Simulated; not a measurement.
# S2LaKSi, r2SCAN: a self-consistent calculation at fixed positions

Program: an electronic-structure code (development build), plane waves with its own PAW datasets. The cell is a crystal's, with a point defect. It was generated, and needn't be a real material.

## Input

Lengths are in Å, energies in eV and positions fractional. Keys for the starting density, mixing and convergence are left out.

```yaml
crystal:
  lattice:
    - [4.489947, 0.020952, -0.013461]
    - [-2.226828, 3.740148, 0.000992]
    - [-2.261996, 1.228375, 7.660599]
  atoms:
    - { symbol: S, position: [0.321393, 0.833936, 0.690628] }
    - { symbol: S, position: [0.756222, 0.283482, 0.292188] }
    - { symbol: La, position: [0.502961, 0.507573, 0.469142] }
    - { symbol: K, position: [0.083859, 0.031716, 0.006783] }
    - { symbol: Si, position: [0.716613, 0.449967, 0.86761] }
kpoints:
  mp_grid: { grid: [5, 5, 3], shift: [0.5, 0.0, 0.0] }
magnetization:
  spin_polarized: false
scf:
  occupations: { method: gaussian, width: 0.018 }
  lower_state_search: "off"
hamiltonian:
  pseudopotentials: { kind: paw }
  xc: r2scan
basis:
  ecutwfc: 500
```

## Result

- Free energy: -10260.9731 eV per cell, -2052.1946 eV per atom (its zero depends on the PAW datasets)
- Energy extrapolated to zero smearing: -10260.9728 eV per cell
- Valence electrons: 36
- k-points at the start of the run: 38
- Spin: not polarised

Electrons near each atom are the smooth valence density's integral over a sphere (radii in Å: S 1.32, La 1.40, K 1.40, Si 1.40). The spheres may overlap, only waves up to 11 Å⁻¹ are summed, and the values aren't ionic charges.

| Atom | Electrons |
|---|---|
| S 1 | 5.24 |
| S 2 | 5.39 |
| La 3 | 8.21 |
| K 4 | 7.99 |
| Si 5 | 2.96 |

Long-wave Fourier components of the smooth valence density, as its integral over the cell times exp(-iG·r), in electrons:

| h k l | d, Å | Re | Im |
|---|---|---|---|
| 0 0 1 | 7.656 | -2.12 | 0.13 |
| 0 0 2 | 3.828 | 5.12 | 2.65 |
| 1 0 0 | 3.811 | -2.23 | -0.64 |
| 1 -1 -1 | 3.786 | 1.48 | -1.77 |
| 0 1 0 | 3.703 | -0.27 | -2.01 |
| 1 0 -1 | 3.674 | 5.55 | -0.73 |
| 1 -1 0 | 3.635 | 3.64 | -4.30 |
| 0 1 1 | 3.562 | 3.56 | 0.01 |
| 1 0 1 | 3.198 | 13.6 | -2.65 |
| 1 -1 -2 | 3.195 | 12.6 | -2.35 |
| 0 1 -1 | 3.144 | 13.0 | -3.28 |
| 1 0 -2 | 2.969 | 5.50 | -1.86 |
| 1 -1 1 | 2.939 | 2.80 | -2.98 |
| 0 1 2 | 2.901 | 3.72 | -4.11 |

This state isn't known to be the ground state.
